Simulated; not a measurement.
# Cu5Al5, a composed functional: a self-consistent calculation at fixed positions

Program: an electronic-structure code (development build), plane waves with its own PAW datasets. The cell is a crystal's, with a point defect. It was generated, and needn't be a real material.

## Input

Lengths are in Å, energies in eV and positions fractional. Keys for the starting density, mixing and convergence are left out.

```yaml
crystal:
  lattice:
    - [0.02746, 4.030481, -0.012186]
    - [2.249796, -1.984562, -5.872237]
    - [-6.133525, 1.974883, 0.156265]
  atoms:
    - { symbol: Cu, position: [0.045757, 0.027853, 0.064535] }
    - { symbol: Al, position: [0.296594, 0.211494, 0.733188] }
    - { symbol: Cu, position: [0.72097, 0.721536, 0.323377] }
    - { symbol: Cu, position: [0.087631, 0.744722, 0.582553] }
    - { symbol: Cu, position: [0.919172, 0.233133, 0.469298] }
    - { symbol: Al, position: [0.541739, 0.394487, 0.339183] }
    - { symbol: Cu, position: [0.159862, 0.423043, 0.122388] }
    - { symbol: Al, position: [0.902964, 0.591186, 0.891467] }
    - { symbol: Al, position: [0.52527, 0.055585, 0.21541] }
    - { symbol: Al, position: [0.613602, 0.031498, 0.76909] }
kpoints:
  mp_grid: { grid: [5, 3, 3], shift: [0.5, 0.5, 0.5] }
magnetization:
  spin_polarized: false
scf:
  occupations: { method: cold, width: 0.0788 }
  lower_state_search: "off"
hamiltonian:
  pseudopotentials: { kind: paw }
  xc: { exchange: { rpbe: 0.52, rpw86: 0.48 }, correlation: lyp }
basis:
  ecutwfc: 420
```

## Result

- Free energy: -35928.2855 eV per cell, -3592.8286 eV per atom (its zero depends on the PAW datasets)
- Energy extrapolated to zero smearing: -35928.2861 eV per cell
- Valence electrons: 110
- k-points at the start of the run: 23
- Spin: not polarised

Electrons near each atom are the smooth valence density's integral over a sphere (radii in Å: Cu 1.40, Al 1.40). The spheres may overlap, only waves up to 11 Å⁻¹ are summed, and the values aren't ionic charges.

| Atom | Electrons |
|---|---|
| Cu 1 | 19.11 |
| Al 2 | 2.61 |
| Cu 3 | 18.76 |
| Cu 4 | 18.61 |
| Cu 5 | 18.90 |
| Al 6 | 2.82 |
| Cu 7 | 18.80 |
| Al 8 | 2.07 |
| Al 9 | 2.92 |
| Al 10 | 2.47 |

Long-wave Fourier components of the smooth valence density, as its integral over the cell times exp(-iG·r), in electrons:

| h k l | d, Å | Re | Im |
|---|---|---|---|
| 0 1 0 | 5.816 | 0.96 | 2.98 |
| 0 0 1 | 5.678 | -10.6 | -27.9 |
| 0 1 -1 | 5.176 | 8.28 | -19.7 |
| 1 0 0 | 3.774 | 46.0 | -2.12 |
| 1 -1 1 | 3.738 | 38.6 | -15.8 |
| 1 -1 0 | 3.486 | 14.3 | 13.3 |
| 1 0 1 | 3.476 | 5.55 | -24.2 |
| 0 1 1 | 3.454 | 1.18 | -6.28 |
| 0 2 -1 | 3.119 | 49.9 | 13.4 |
| 0 1 -2 | 3.055 | 13.4 | -16.1 |
| 1 1 0 | 2.920 | 1.11 | -2.68 |
| 0 2 0 | 2.908 | -19.6 | -2.93 |
| 1 -2 1 | 2.892 | 6.67 | -7.95 |
| 1 0 -1 | 2.890 | -11.1 | -14.7 |

This state isn't known to be the ground state.
